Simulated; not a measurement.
# K3HgP2Na, a composed functional: a self-consistent calculation at fixed positions

Program: an electronic-structure code (development build), plane waves with its own PAW datasets. The cell is a crystal's, with a point defect. It was generated, and needn't be a real material.

## Input

Lengths are in Å, energies in eV and positions fractional. Keys for the starting density, mixing and convergence are left out.

```yaml
crystal:
  lattice:
    - [2.799805, 4.886281, -0.050527]
    - [-2.696028, 4.826366, -0.05638]
    - [-0.02531, -3.335418, 8.930116]
  atoms:
    - { symbol: K, position: [0.377913, 0.351728, 0.173351] }
    - { symbol: K, position: [0.610162, 0.597254, 0.833367] }
    - { symbol: Hg, position: [0.966532, 0.029709, 0.004802] }
    - { symbol: P, position: [0.060874, 0.099239, 0.268102] }
    - { symbol: P, position: [0.921757, 0.928266, 0.742082] }
    - { symbol: K, position: [0.168959, 0.241678, 0.606601] }
    - { symbol: Na, position: [0.76678, 0.826882, 0.395844] }
kpoints:
  mp_grid: { grid: [4, 4, 2], shift: [0.0, 0.5, 0.0] }
magnetization:
  spin_polarized: false
scf:
  occupations: { method: fermi_dirac }
  lower_state_search: "off"
hamiltonian:
  pseudopotentials: { kind: paw }
  xc: { exchange: { rpw86: 0.14, b88: 0.86 }, correlation: lda }
basis:
  ecutwfc: 420
```

## Result

- Free energy: -21704.8380 eV per cell, -3100.6911 eV per atom (its zero depends on the PAW datasets)
- Energy extrapolated to zero smearing: -21704.8375 eV per cell
- Valence electrons: 66
- k-points at the start of the run: 16
- Spin: not polarised

Electrons near each atom are the smooth valence density's integral over a sphere (radii in Å: K 1.40, Hg 1.40, P 1.39, Na 1.40). The spheres may overlap, only waves up to 11 Å⁻¹ are summed, and the values aren't ionic charges.

| Atom | Electrons |
|---|---|
| K 1 | 7.86 |
| K 2 | 7.87 |
| Hg 3 | 18.83 |
| P 4 | 4.50 |
| P 5 | 4.52 |
| K 6 | 7.87 |
| Na 7 | 8.17 |

Long-wave Fourier components of the smooth valence density, as its integral over the cell times exp(-iG·r), in electrons:

| h k l | d, Å | Re | Im |
|---|---|---|---|
| 0 0 1 | 8.893 | 12.8 | -0.78 |
| 1 1 -1 | 4.795 | 15.7 | -2.42 |
| 1 0 0 | 4.743 | 16.6 | 5.07 |
| 0 1 0 | 4.655 | 16.4 | -5.08 |
| 1 0 -1 | 4.552 | 9.60 | 1.26 |
| 1 1 0 | 4.530 | 8.88 | 1.08 |
| 0 1 -1 | 4.483 | 11.0 | -0.25 |
| 0 0 2 | 4.446 | 5.20 | 0.66 |
| 1 1 -2 | 3.967 | 4.53 | -0.44 |
| 1 0 1 | 3.894 | 4.90 | 2.29 |
| 0 1 1 | 3.840 | 4.30 | -6.52 |
| 1 0 -2 | 3.595 | 32.5 | 6.81 |
| 0 1 -2 | 3.566 | 32.9 | -2.02 |
| 1 1 1 | 3.552 | 32.8 | 1.87 |

This state isn't known to be the ground state.
